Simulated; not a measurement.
# LuTmP2Se8, r2SCAN: a self-consistent calculation at fixed positions

Program: an electronic-structure code (development build), plane waves with its own PAW datasets. The cell is a crystal's, with a point defect. It was generated, and needn't be a real material.

## Input

Lengths are in Å, energies in eV and positions fractional. Keys for the starting density, mixing and convergence are left out.

```yaml
crystal:
  lattice:
    - [-4.243512, 4.320333, 3.727795]
    - [4.279375, -4.332119, 3.782214]
    - [4.241672, 4.330279, -3.741255]
  atoms:
    - { symbol: Lu, position: [0.876785, 0.12511, 0.776535] }
    - { symbol: Tm, position: [0.131941, 0.886936, 0.262828] }
    - { symbol: P, position: [0.644587, 0.372729, 0.252258] }
    - { symbol: P, position: [0.399992, 0.637433, 0.764851] }
    - { symbol: Se, position: [0.275606, 0.192934, 0.064205] }
    - { symbol: Se, position: [0.249475, 0.673606, 0.960303] }
    - { symbol: Se, position: [0.601607, 0.204859, 0.423215] }
    - { symbol: Se, position: [0.210965, 0.284763, 0.569253] }
    - { symbol: Se, position: [0.701863, 0.768308, 0.910059] }
    - { symbol: Se, position: [0.779627, 0.711406, 0.429172] }
    - { symbol: Se, position: [0.355488, 0.798677, 0.572393] }
    - { symbol: Se, position: [0.757932, 0.31323, 0.054817] }
kpoints:
  mp_grid: { grid: [3, 3, 3], shift: [0.5, 0.5, 0.5] }
magnetization:
  spin_polarized: false
scf:
  occupations: { method: fermi_dirac }
  lower_state_search: standard
hamiltonian:
  pseudopotentials: { kind: paw }
  xc: r2scan
basis:
  ecutwfc: 500
```

## Result

- Free energy: -73009.3242 eV per cell, -6084.1104 eV per atom (its zero depends on the PAW datasets)
- Energy extrapolated to zero smearing: -73009.1207 eV per cell
- Valence electrons: 186
- k-points at the start of the run: 14
- Spin: not polarised

Electrons near each atom are the smooth valence density's integral over a sphere (radii in Å: Lu 1.40, Tm 1.40, P 1.39, Se 1.40). The spheres may overlap, only waves up to 11 Å⁻¹ are summed, and the values aren't ionic charges.

| Atom | Electrons |
|---|---|
| Lu 1 | 22.76 |
| Tm 2 | 20.88 |
| P 3 | 6.92 |
| P 4 | 7.26 |
| Se 5 | 15.35 |
| Se 6 | 15.44 |
| Se 7 | 15.56 |
| Se 8 | 15.44 |
| Se 9 | 15.86 |
| Se 10 | 15.48 |
| Se 11 | 15.37 |
| Se 12 | 15.73 |

Long-wave Fourier components of the smooth valence density, as its integral over the cell times exp(-iG·r), in electrons:

| h k l | d, Å | Re | Im |
|---|---|---|---|
| 1 -1 0 | 6.072 | 1.01 | -0.98 |
| 0 0 1 | 6.069 | 3.46 | 1.79 |
| 0 1 -1 | 5.680 | -8.00 | -3.32 |
| 1 0 0 | 5.662 | 4.15 | -1.99 |
| 0 1 0 | 5.661 | 22.1 | -2.06 |
| 1 0 -1 | 5.607 | 17.3 | 2.63 |
| 1 -1 1 | 4.325 | -66.2 | 10.6 |
| 1 -1 -1 | 4.260 | 59.1 | 5.08 |
| 1 1 -1 | 3.755 | 8.70 | -3.52 |
| 1 -2 1 | 3.441 | 0.63 | -5.65 |
| 1 0 1 | 3.433 | -1.35 | 4.78 |
| 0 1 -2 | 3.428 | 1.54 | -4.51 |
| 2 -1 0 | 3.421 | 8.11 | 6.50 |
| 1 -2 0 | 3.421 | 2.54 | -4.14 |

This state isn't known to be the ground state.
